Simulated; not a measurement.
# CuN2C2S2, PBEsol: a self-consistent calculation at fixed positions

Program: an electronic-structure code (development build), plane waves with its own PAW datasets. The cell is a known structure type with other elements put in, at an estimated volume. It was generated, and needn't be a real material.

## Input

Lengths are in Å, energies in eV and positions fractional. Keys for the starting density, mixing and convergence are left out.

```yaml
crystal:
  lattice:
    - [0.0, 3.79101615, 0.0]
    - [5.4236951, -1.89550757, 0.0]
    - [1.77626778, 0.0, -6.01966899]
  atoms:
    - { symbol: Cu, position: [0.0, 0.0, 0.0] }
    - { symbol: "N", position: [0.86201, 0.72402, 0.82944] }
    - { symbol: "N", position: [0.13799, 0.27598, 0.17056] }
    - { symbol: C, position: [0.7618, 0.5236, 0.7829] }
    - { symbol: C, position: [0.2382, 0.4764, 0.2171] }
    - { symbol: S, position: [0.6218, 0.2436, 0.739] }
    - { symbol: S, position: [0.3782, 0.7564, 0.261] }
kpoints:
  mp_grid: { grid: [5, 4, 3], shift: [0.0, 0.5, 0.5] }
magnetization:
  spin_polarized: false
scf:
  occupations: { method: fermi_dirac }
  lower_state_search: "off"
hamiltonian:
  pseudopotentials: { kind: paw }
  xc: pbesol
basis:
  ecutwfc: 420
```

## Result

- Free energy: -9606.2676 eV per cell, -1372.3239 eV per atom (its zero depends on the PAW datasets)
- Energy extrapolated to zero smearing: -9606.1853 eV per cell
- Valence electrons: 49
- k-points at the start of the run: 30
- Spin: not polarised

Electrons near each atom are the smooth valence density's integral over a sphere (radii in Å: Cu 1.40, N 1.02, C 1.06, S 1.32). The spheres may overlap, only waves up to 11 Å⁻¹ are summed, and the values aren't ionic charges.

| Atom | Electrons |
|---|---|
| Cu 1 | 18.40 |
| N 2 | 5.21 |
| N 3 | 5.21 |
| C 4 | 4.75 |
| C 5 | 4.75 |
| S 6 | 5.64 |
| S 7 | 5.64 |

Long-wave Fourier components of the smooth valence density, as the integral over the cell of the density times exp(-iG·r), in electrons:

| h k l | d, Å | Re | Im |
|---|---|---|---|
| 0 0 1 | 6.020 | 22.6 | 0.00 |
| 0 1 0 | 5.202 | 9.66 | 0.00 |
| 0 1 1 | 4.639 | 14.9 | 0.00 |
| 1 0 0 | 3.562 | 16.1 | 0.00 |
| 1 -1 0 | 3.562 | 16.1 | 0.00 |
| 0 1 -1 | 3.479 | 14.6 | 0.00 |
| 1 0 1 | 3.205 | 4.17 | 0.00 |
| 1 -1 -1 | 3.205 | 4.17 | 0.00 |
| 0 0 2 | 3.010 | 1.85 | 0.00 |
| 0 1 2 | 2.999 | 12.4 | 0.00 |
| 1 0 -1 | 2.943 | 28.6 | 0.00 |
| 1 -1 1 | 2.943 | 28.6 | 0.00 |
| 0 2 1 | 2.680 | 15.2 | 0.00 |
| 0 2 0 | 2.601 | 7.44 | 0.00 |

This state isn't known to be the ground state.
